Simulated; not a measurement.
# Pd3GdB, PBE: a self-consistent calculation at fixed positions

Program: an electronic-structure code (development build), plane waves with its own PAW datasets. The cell is a known structure type with other elements put in, at an estimated volume. It was generated, and needn't be a real material.

## Input

Lengths are in Å, energies in eV and positions fractional. Keys for the starting density, mixing and convergence are left out.

```yaml
crystal:
  lattice:
    - [4.15840706, 0.0, 0.0]
    - [0.0, 4.15840706, 0.0]
    - [0.0, 0.0, 4.15840706]
  atoms:
    - { symbol: Pd, position: [0.0, 0.5, 0.5] }
    - { symbol: Pd, position: [0.5, 0.0, 0.5] }
    - { symbol: Pd, position: [0.5, 0.5, 0.0] }
    - { symbol: Gd, position: [0.0, 0.0, 0.0] }
    - { symbol: B, position: [0.5, 0.5, 0.5] }
kpoints:
  mp_grid: { grid: [4, 4, 4], shift: [0.5, 0.5, 0.5] }
magnetization:
  spin_polarized: true
scf:
  occupations: { method: methfessel_paxton, width: 0.0406 }
hamiltonian:
  pseudopotentials: { kind: paw }
  xc: pbe
basis:
  ecutwfc: 420
```

## Result

- Free energy: -30409.0168 eV per cell, -6081.8034 eV per atom (its zero depends on the PAW datasets)
- Energy extrapolated to zero smearing: -30409.0167 eV per cell
- Valence electrons: 75
- k-points at the start of the run: 4
- Spin: collinear
- Total spin moment of the cell: about 7.8 μB

Electrons near each atom are the smooth valence density's integral over a sphere (radii in Å: Pd 1.40, Gd 1.40, B 1.15). The spheres may overlap, only waves up to 11 Å⁻¹ are summed, and the values aren't ionic charges. The spin moments are the program's own, from other spheres that don't overlap.

| Atom | Electrons | Spin moment, μB |
|---|---|---|
| Pd 1 | 17.68 | 0.10 |
| Pd 2 | 17.68 | 0.10 |
| Pd 3 | 17.68 | 0.10 |
| Gd 4 | 15.84 | 6.98 |
| B 5 | 3.42 | 0.09 |

Long-wave Fourier components of the smooth valence density, as its integral over the cell times exp(-iG·r), in electrons:

| h k l | d, Å | Re | Im |
|---|---|---|---|
| 0 0 1 | 4.158 | -3.11 | 0.00 |
| 0 1 0 | 4.158 | -3.11 | 0.00 |
| 1 0 0 | 4.158 | -3.11 | 0.00 |
| 0 1 1 | 2.940 | 0.06 | 0.00 |
| 0 1 -1 | 2.940 | 0.06 | 0.00 |
| 1 0 1 | 2.940 | 0.06 | 0.00 |
| 1 0 -1 | 2.940 | 0.06 | 0.00 |
| 1 1 0 | 2.940 | 0.06 | 0.00 |
| 1 -1 0 | 2.940 | 0.06 | 0.00 |
| 1 1 1 | 2.401 | 35.6 | 0.00 |
| 1 1 -1 | 2.401 | 35.6 | 0.00 |
| 1 -1 1 | 2.401 | 35.6 | 0.00 |
| 1 -1 -1 | 2.401 | 35.6 | 0.00 |
| 0 0 2 | 2.079 | 30.8 | 0.00 |

This state isn't known to be the ground state.
